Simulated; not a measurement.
# C3SeO2H6, B3LYP: a self-consistent calculation at fixed positions

Program: an electronic-structure code (development build), plane waves with its own PAW datasets. The system is an isolated atom, molecule or cluster in a periodic box.

## Input

Lengths are in Å, energies in eV and positions fractional. Keys for the starting density, mixing and convergence are left out.

```yaml
crystal:
  lattice:
    - [12.518737, 0.0, 0.0]
    - [0.0, 15.119715, 0.0]
    - [0.0, 0.0, 11.986975]
  atoms:
    - { symbol: C, position: [0.56133216, 0.567792026, 0.529939299] }
    - { symbol: C, position: [0.558322221, 0.494784047, 0.453789855] }
    - { symbol: Se, position: [0.620801189, 0.389235009, 0.49424728] }
    - { symbol: O, position: [0.504216509, 0.313966917, 0.482358942] }
    - { symbol: O, position: [0.430360586, 0.34638097, 0.551567155] }
    - { symbol: C, position: [0.514035139, 0.649171602, 0.499195067] }
    - { symbol: H, position: [0.606773506, 0.562243432, 0.60397929] }
    - { symbol: H, position: [0.508576184, 0.503251528, 0.39602071] }
    - { symbol: H, position: [0.379198811, 0.392057263, 0.500308165] }
    - { symbol: H, position: [0.434410472, 0.642896937, 0.46261075] }
    - { symbol: H, position: [0.558062904, 0.686033083, 0.450001549] }
    - { symbol: H, position: [0.487173226, 0.681682276, 0.580409507] }
kpoints:
  mp_grid: { grid: [1, 1, 1], shift: [0, 0, 0] }
magnetization:
  spin_polarized: false
scf:
  occupations: { method: fermi_dirac }
hamiltonian:
  pseudopotentials: { kind: paw }
  xc: b3lyp
basis:
  ecutwfc: 420
```

## Result

- Free energy: -7464.2889 eV per cell, -622.0241 eV per atom (its zero depends on the PAW datasets)
- Valence electrons: 46
- k-points at the start of the run: 1
- Spin: not polarised

Electrons near each atom are the smooth valence density's integral over a sphere (radii in Å: C 1.06, Se 1.40, O 0.95, H 0.66). The spheres may overlap, only waves up to 11 Å⁻¹ are summed, and the values aren't ionic charges.

| Atom | Electrons |
|---|---|
| C 1 | 4.60 |
| C 2 | 4.53 |
| Se 3 | 15.43 |
| O 4 | 5.87 |
| O 5 | 5.89 |
| C 6 | 4.87 |
| H 7 | 0.92 |
| H 8 | 1.09 |
| H 9 | 0.74 |
| H 10 | 0.88 |
| H 11 | 1.02 |
| H 12 | 0.82 |

Long-wave Fourier components of the smooth valence density, as its integral over the cell times exp(-iG·r), in electrons:

| h k l | d, Å | Re | Im |
|---|---|---|---|
| 0 1 0 | 15.120 | -31.5 | -13.6 |
| 1 0 0 | 12.519 | -38.8 | 11.5 |
| 0 0 1 | 11.987 | -43.5 | 0.25 |
| 1 1 0 | 9.643 | 29.6 | 0.70 |
| 1 -1 0 | 9.643 | 22.7 | -20.0 |
| 0 1 1 | 9.393 | 29.8 | 13.3 |
| 0 1 -1 | 9.393 | 29.6 | 13.1 |
| 1 0 1 | 8.658 | 37.8 | -11.2 |
| 1 0 -1 | 8.658 | 35.5 | -10.9 |
| 0 2 0 | 7.560 | 1.82 | 16.0 |
| 1 1 1 | 7.513 | -28.9 | -2.14 |
| 1 1 -1 | 7.513 | -27.4 | 0.45 |
| 1 -1 1 | 7.513 | -21.6 | 20.2 |
| 1 -1 -1 | 7.513 | -20.6 | 18.3 |

This state isn't known to be the ground state.
